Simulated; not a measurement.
# LuNaS2, PBE: a self-consistent calculation at fixed positions

Program: an electronic-structure code (development build), plane waves with its own PAW datasets. The cell matches entry 2019541 of the Crystallography Open Database, at 1.027 times its volume per atom.

## Input

Lengths are in Å, energies in eV and positions fractional. Keys for the starting density, mixing and convergence are left out.

```yaml
crystal:
  lattice:
    - [3.925925, 0.0, 0.0]
    - [-1.962962, 3.399952, 0.0]
    - [0.0, -2.266632, 6.676231]
  atoms:
    - { symbol: Lu, position: [0.5, 1.0, 0.5], spin: 0.25 }
    - { symbol: Na, position: [0.0, 0.0, 0.0], spin: 0.25 }
    - { symbol: S, position: [0.24146, 0.48292, 0.72438], spin: 0.25 }
    - { symbol: S, position: [0.75854, 0.51708, 0.27562], spin: 0.25 }
kpoints:
  mp_grid: { grid: [5, 6, 3], shift: [0.0, 0.5, 0.0] }
magnetization:
  spin_polarized: true
scf:
  occupations: { method: fermi_dirac, width: 0.0282 }
hamiltonian:
  pseudopotentials: { kind: paw }
  xc: pbe
basis:
  ecutwfc: 420
total_charge: 1.0
```

## Result

- Free energy: -18036.6017 eV per cell, -4509.1504 eV per atom (its zero depends on the PAW datasets)
- Energy extrapolated to zero smearing: -18036.5971 eV per cell
- Valence electrons: 45
- k-points at the start of the run: 45
- Spin: collinear, with every site's spin moment under 0.01 μB

Electrons near each atom are the smooth valence density's integral over a sphere (radii in Å: Lu 1.40, Na 1.40, S 1.32). The spheres may overlap, only waves up to 11 Å⁻¹ are summed, and the values aren't ionic charges.

| Atom | Electrons |
|---|---|
| Lu 1 | 22.72 |
| Na 2 | 8.19 |
| S 3 | 5.19 |
| S 4 | 5.19 |

Long-wave Fourier components of the smooth valence density, as its integral over the cell times exp(-iG·r), in electrons:

| h k l | d, Å | Re | Im |
|---|---|---|---|
| 0 0 1 | 6.676 | -16.0 | 0.00 |
| 0 1 -1 | 3.352 | -10.9 | 0.00 |
| 1 0 0 | 3.352 | -10.9 | 0.00 |
| 1 -1 0 | 3.352 | -10.9 | 0.00 |
| 0 0 2 | 3.338 | 19.3 | 0.00 |
| 0 1 0 | 3.220 | 18.8 | 0.00 |
| 1 0 -1 | 3.220 | 18.8 | 0.00 |
| 1 -1 1 | 3.220 | 18.8 | 0.00 |
| 0 1 -2 | 2.813 | 27.5 | 0.00 |
| 1 0 1 | 2.813 | 27.5 | 0.00 |
| 1 -1 -1 | 2.813 | 27.5 | 0.00 |
| 0 1 1 | 2.592 | -8.30 | 0.00 |
| 1 0 -2 | 2.592 | -8.31 | 0.00 |
| 1 -1 2 | 2.592 | -8.31 | 0.00 |

This state isn't known to be the ground state.
